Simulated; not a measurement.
# ScSi2Li2S2H2, RPBE: a self-consistent calculation at fixed positions

Program: an electronic-structure code (development build), plane waves with its own PAW datasets. The cell is a stack of two films. It was generated, and needn't be a real material.

## Input

Lengths are in Å, energies in eV and positions fractional. Keys for the starting density, mixing and convergence are left out.

```yaml
crystal:
  lattice:
    - [3.785761, 0.011811, -0.014091]
    - [-0.047024, -3.667567, 0.023905]
    - [-0.034815, -0.060366, 9.267609]
  atoms:
    - { symbol: Sc, position: [0.155211, 0.877848, 0.055285] }
    - { symbol: Si, position: [0.643572, 0.407265, 0.151014] }
    - { symbol: Si, position: [0.6261, 0.87715, 0.249262] }
    - { symbol: Li, position: [0.194085, 0.52204, 0.57092] }
    - { symbol: Li, position: [0.209148, 0.527223, 0.892846] }
    - { symbol: S, position: [0.659183, 0.521503, 0.399433] }
    - { symbol: S, position: [0.152097, 0.02036, 0.741716] }
    - { symbol: H, position: [0.777457, 0.985326, 0.723377] }
    - { symbol: H, position: [0.649553, 0.189539, 0.41033] }
kpoints:
  mp_grid: { grid: [5, 5, 2], shift: [0.5, 0.5, 0.5] }
magnetization:
  spin_polarized: false
scf:
  occupations: { method: cold, width: 0.0825 }
  lower_state_search: "off"
hamiltonian:
  pseudopotentials: { kind: paw }
  xc: rpbe
basis:
  ecutwfc: 420
```

## Result

- Free energy: -5668.1450 eV per cell, -629.7939 eV per atom (its zero depends on the PAW datasets)
- Energy extrapolated to zero smearing: -5668.1450 eV per cell
- Valence electrons: 39
- k-points at the start of the run: 25
- Spin: not polarised

Electrons near each atom are the smooth valence density's integral over a sphere (radii in Å: Sc 1.40, Si 1.40, Li 1.40, S 1.32, H 0.66). The spheres may overlap, only waves up to 11 Å⁻¹ are summed, and the values aren't ionic charges.

| Atom | Electrons |
|---|---|
| Sc 1 | 9.85 |
| Si 2 | 4.16 |
| Si 3 | 4.77 |
| Li 4 | 2.87 |
| Li 5 | 3.40 |
| S 6 | 6.17 |
| S 7 | 5.54 |
| H 8 | 0.69 |
| H 9 | 0.94 |

Long-wave Fourier components of the smooth valence density, as its integral over the cell times exp(-iG·r), in electrons:

| h k l | d, Å | Re | Im |
|---|---|---|---|
| 0 0 1 | 9.267 | 5.75 | -4.39 |
| 0 0 2 | 4.633 | 1.96 | -3.30 |
| 1 0 0 | 3.785 | 2.95 | -6.21 |
| 0 1 0 | 3.667 | 1.85 | 5.50 |
| 1 0 -1 | 3.513 | -1.50 | -11.9 |
| 1 0 1 | 3.495 | 10.7 | -2.83 |
| 0 1 1 | 3.425 | 8.39 | 5.94 |
| 0 1 -1 | 3.395 | 4.25 | 2.58 |
| 0 0 3 | 3.089 | 2.38 | -7.87 |
| 1 0 -2 | 2.942 | 6.62 | -0.45 |
| 1 0 2 | 2.921 | -2.87 | -7.41 |
| 0 1 2 | 2.894 | 0.03 | -1.99 |
| 0 1 -2 | 2.858 | -4.73 | 7.94 |
| 1 -1 0 | 2.655 | -0.01 | -5.16 |

This state isn't known to be the ground state.
